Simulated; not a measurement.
# H4O3Mg2AsC4, r2SCAN: a self-consistent calculation at fixed positions

Program: an electronic-structure code (development build), plane waves with its own PAW datasets. The cell is a crystal's, with a point defect. It was generated, and needn't be a real material.

## Input

Lengths are in Å, energies in eV and positions fractional. Keys for the starting density, mixing and convergence are left out.

```yaml
crystal:
  lattice:
    - [4.134479, 2.332713, 0.010106]
    - [-1.394585, 2.361163, -0.017109]
    - [1.514349, 2.22066, 29.59582]
  atoms:
    - { symbol: H, position: [0.141451, 0.815913, 0.384485] }
    - { symbol: H, position: [0.650003, 0.326118, 0.385027] }
    - { symbol: O, position: [0.1221, 0.793471, 0.417639] }
    - { symbol: O, position: [0.623323, 0.293758, 0.419866] }
    - { symbol: Mg, position: [0.274098, 0.281957, 0.460405] }
    - { symbol: Mg, position: [0.776642, 0.763792, 0.45843] }
    - { symbol: O, position: [0.421117, 0.755392, 0.49958] }
    - { symbol: As, position: [0.922774, 0.264463, 0.49873] }
    - { symbol: H, position: [0.394651, 0.737332, 0.53201] }
    - { symbol: H, position: [0.899303, 0.233917, 0.532919] }
    - { symbol: C, position: [0.196907, 0.189568, 0.618032] }
    - { symbol: C, position: [0.695962, 0.690392, 0.617763] }
    - { symbol: C, position: [0.36048, 0.677636, 0.617235] }
    - { symbol: C, position: [0.854994, 0.179852, 0.618011] }
kpoints:
  mp_grid: { grid: [4, 7, 1], shift: [0.5, 0.5, 0.5] }
magnetization:
  spin_polarized: true
scf:
  occupations: { method: fermi_dirac }
hamiltonian:
  pseudopotentials: { kind: paw }
  xc: r2scan
total_charge: 2
basis:
  ecutwfc: 500
```

## Result

- Free energy: -11450.8935 eV per cell, -817.9210 eV per atom (its zero depends on the PAW datasets)
- Energy extrapolated to zero smearing: -11450.8357 eV per cell
- Valence electrons: 71
- k-points at the start of the run: 14
- Spin: collinear
- Total spin moment of the cell: about -0.3 μB

Electrons near each atom are the smooth valence density's integral over a sphere (radii in Å: H 0.66, O 0.95, Mg 1.40, As 1.40, C 1.06). The spheres may overlap, only waves up to 11 Å⁻¹ are summed, and the values aren't ionic charges. The spin moments are the program's own, from other spheres that don't overlap.

| Atom | Electrons | Spin moment, μB |
|---|---|---|
| H 1 | 0.92 | 0.00 |
| H 2 | 0.80 | 0.00 |
| O 3 | 5.85 | -0.13 |
| O 4 | 5.85 | -0.12 |
| Mg 5 | 10.90 | 0.01 |
| Mg 6 | 11.37 | 0.01 |
| O 7 | 5.95 | 0.04 |
| As 8 | 15.53 | 0.00 |
| H 9 | 1.05 | 0.00 |
| H 10 | 1.59 | 0.00 |
| C 11 | 3.89 | -0.04 |
| C 12 | 3.96 | 0.01 |
| C 13 | 3.95 | 0.01 |
| C 14 | 3.92 | -0.04 |

Long-wave Fourier components of the smooth valence density, as its integral over the cell times exp(-iG·r), in electrons:

| h k l | d, Å | Re | Im |
|---|---|---|---|
| 0 0 1 | 29.597 | -64.3 | -1.33 |
| 0 0 2 | 14.799 | 47.2 | 5.67 |
| 0 0 3 | 9.866 | -26.7 | -13.6 |
| 0 0 4 | 7.399 | 10.5 | 22.7 |
| 0 0 5 | 5.920 | -3.10 | -28.6 |
| 0 0 6 | 4.933 | 4.14 | 28.0 |
| 1 0 1 | 4.732 | -6.50 | -3.70 |
| 1 0 0 | 4.729 | 6.58 | 3.48 |
| 1 0 2 | 4.619 | 6.28 | 3.76 |
| 1 0 -1 | 4.610 | -6.56 | -3.17 |
| 1 0 3 | 4.412 | -5.94 | -3.61 |
| 1 0 -2 | 4.399 | 6.48 | 2.87 |
| 0 0 7 | 4.228 | -9.44 | -20.4 |
| 1 0 4 | 4.146 | 5.56 | 3.27 |

This state isn't known to be the ground state.
